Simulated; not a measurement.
# Fe2CrB2, r2SCAN: a self-consistent calculation at fixed positions

Program: an electronic-structure code (development build), plane waves with its own PAW datasets. The cell is a known structure type with other elements put in, then strained and with its atoms displaced. It was generated, and needn't be a real material.

## Input

Lengths are in Å, energies in eV and positions fractional. Keys for the starting density, mixing and convergence are left out.

```yaml
crystal:
  lattice:
    - [2.794567, -0.115379, -0.071175]
    - [1.614462, -5.653989, 0.089232]
    - [0.069582, 0.064827, -2.833155]
  atoms:
    - { symbol: Fe, position: [0.14155, 0.700769, 0.986362] }
    - { symbol: Fe, position: [0.844475, 0.303386, 0.99071] }
    - { symbol: Cr, position: [0.487985, 0.998532, 0.506693] }
    - { symbol: B, position: [0.709, 0.582465, 0.501219] }
    - { symbol: B, position: [0.281174, 0.409511, 0.509814] }
kpoints:
  mp_grid: { grid: [7, 3, 6], shift: [0.5, 0.0, 0.0] }
magnetization:
  spin_polarized: false
scf:
  occupations: { method: fermi_dirac, width: 0.064 }
  lower_state_search: "off"
hamiltonian:
  pseudopotentials: { kind: paw }
  xc: r2scan
basis:
  ecutwfc: 500
```

## Result

- Free energy: -12666.3004 eV per cell, -2533.2601 eV per atom (its zero depends on the PAW datasets)
- Energy extrapolated to zero smearing: -12666.2532 eV per cell
- Valence electrons: 52
- k-points at the start of the run: 64
- Spin: not polarised

Electrons near each atom are the smooth valence density's integral over a sphere (radii in Å: Fe 1.40, Cr 1.40, B 1.15). The spheres may overlap, only waves up to 11 Å⁻¹ are summed, and the values aren't ionic charges.

| Atom | Electrons |
|---|---|
| Fe 1 | 16.66 |
| Fe 2 | 16.74 |
| Cr 3 | 13.61 |
| B 4 | 3.69 |
| B 5 | 3.69 |

Long-wave Fourier components of the smooth valence density, as its integral over the cell times exp(-iG·r), in electrons:

| h k l | d, Å | Re | Im |
|---|---|---|---|
| 0 1 0 | 5.578 | -0.90 | 0.12 |
| 0 0 1 | 2.828 | 10.6 | 2.10 |
| 0 2 0 | 2.789 | -7.45 | 0.69 |
| 1 1 0 | 2.756 | 2.96 | -0.41 |
| 1 0 0 | 2.652 | 3.62 | -0.10 |
| 0 1 -1 | 2.573 | -12.8 | 0.23 |
| 0 1 1 | 2.475 | -13.0 | -0.15 |
| 1 2 0 | 2.322 | -24.7 | -0.92 |
| 1 -1 0 | 2.147 | -23.1 | -1.43 |
| 0 2 -1 | 2.035 | -20.8 | 0.91 |
| 1 1 1 | 2.015 | 16.3 | 1.26 |
| 1 0 1 | 1.997 | 16.8 | 1.40 |
| 0 2 1 | 1.940 | -19.5 | -0.46 |
| 1 1 -1 | 1.935 | 16.0 | 0.43 |

This state isn't known to be the ground state.
